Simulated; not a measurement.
# DyHf, PBE: a self-consistent calculation at fixed positions

Program: an electronic-structure code (development build), plane waves with its own PAW datasets. The cell is a known structure type with other elements put in, at an estimated volume. It was generated, and needn't be a real material.

## Input

Lengths are in Å, energies in eV and positions fractional. Keys for the starting density, mixing and convergence are left out.

```yaml
crystal:
  lattice:
    - [0.0, 3.02777568, 3.02777568]
    - [3.02777568, 0.0, 3.02777568]
    - [3.02777568, 3.02777568, 0.0]
  atoms:
    - { symbol: Dy, position: [0.0, 0.0, 0.0], spin: 5, spin_axis: [1.0, 0.0, 0.0] }
    - { symbol: Hf, position: [0.5, 0.5, 0.5] }
kpoints:
  mp_grid: { grid: [5, 5, 5], shift: [0.0, 0.0, 0.0] }
magnetization:
  noncollinear: true
  spin_orbit: false
  spin_spiral: { q: [0.118, 0.142, 0.492] }
scf:
  occupations: { method: fermi_dirac, width: 0.0945 }
hamiltonian:
  pseudopotentials: { kind: paw }
  xc: pbe
basis:
  ecutwfc: 420
```

## Result

- Free energy: -26324.5260 eV per cell, -13162.2630 eV per atom (its zero depends on the PAW datasets)
- Energy extrapolated to zero smearing: -26324.4292 eV per cell
- Valence electrons: 46
- k-points at the start of the run: 63
- Spin: spinor wavefunctions

Electrons near each atom are the smooth valence density's integral over a sphere (radii in Å: Dy 1.40, Hf 1.40). The spheres may overlap, only waves up to 11 Å⁻¹ are summed, and the values aren't ionic charges. The spin moments are the program's own, under a smooth weight round each atom that overlaps its neighbours', so an atom can show some of a neighbour's spin and they needn't add up to the total. Each is in the spiral's frame at its atom.

| Atom | Electrons | Spin moment (x, y, z), μB |
|---|---|---|
| Dy 1 | 18.02 | 4.65, 0.00, 0.00 |
| Hf 2 | 23.96 | 0.07, 0.00, 0.00 |

Long-wave Fourier components of the smooth valence density, as its integral over the cell times exp(-iG·r), in electrons:

| h k l | d, Å | Re | Im |
|---|---|---|---|
| 0 0 1 | 3.496 | -5.08 | 0.00 |
| 0 1 0 | 3.496 | -5.08 | 0.00 |
| 1 0 0 | 3.496 | -5.08 | 0.00 |
| 1 1 1 | 3.496 | -5.08 | 0.00 |
| 0 1 1 | 3.028 | 30.0 | 0.00 |
| 1 0 1 | 3.028 | 30.0 | 0.00 |
| 1 1 0 | 3.028 | 30.0 | 0.00 |
| 0 1 -1 | 2.141 | 22.5 | 0.00 |
| 1 0 -1 | 2.141 | 22.5 | 0.00 |
| 1 1 2 | 2.141 | 22.4 | 0.00 |
| 1 2 1 | 2.141 | 22.4 | 0.00 |
| 1 -1 0 | 2.141 | 22.4 | 0.00 |
| 2 1 1 | 2.141 | 22.4 | 0.00 |
| 0 1 2 | 1.826 | -3.25 | 0.00 |

This state isn't known to be the ground state. An open f shell has many self-consistent states, and a run often ends in a higher one.
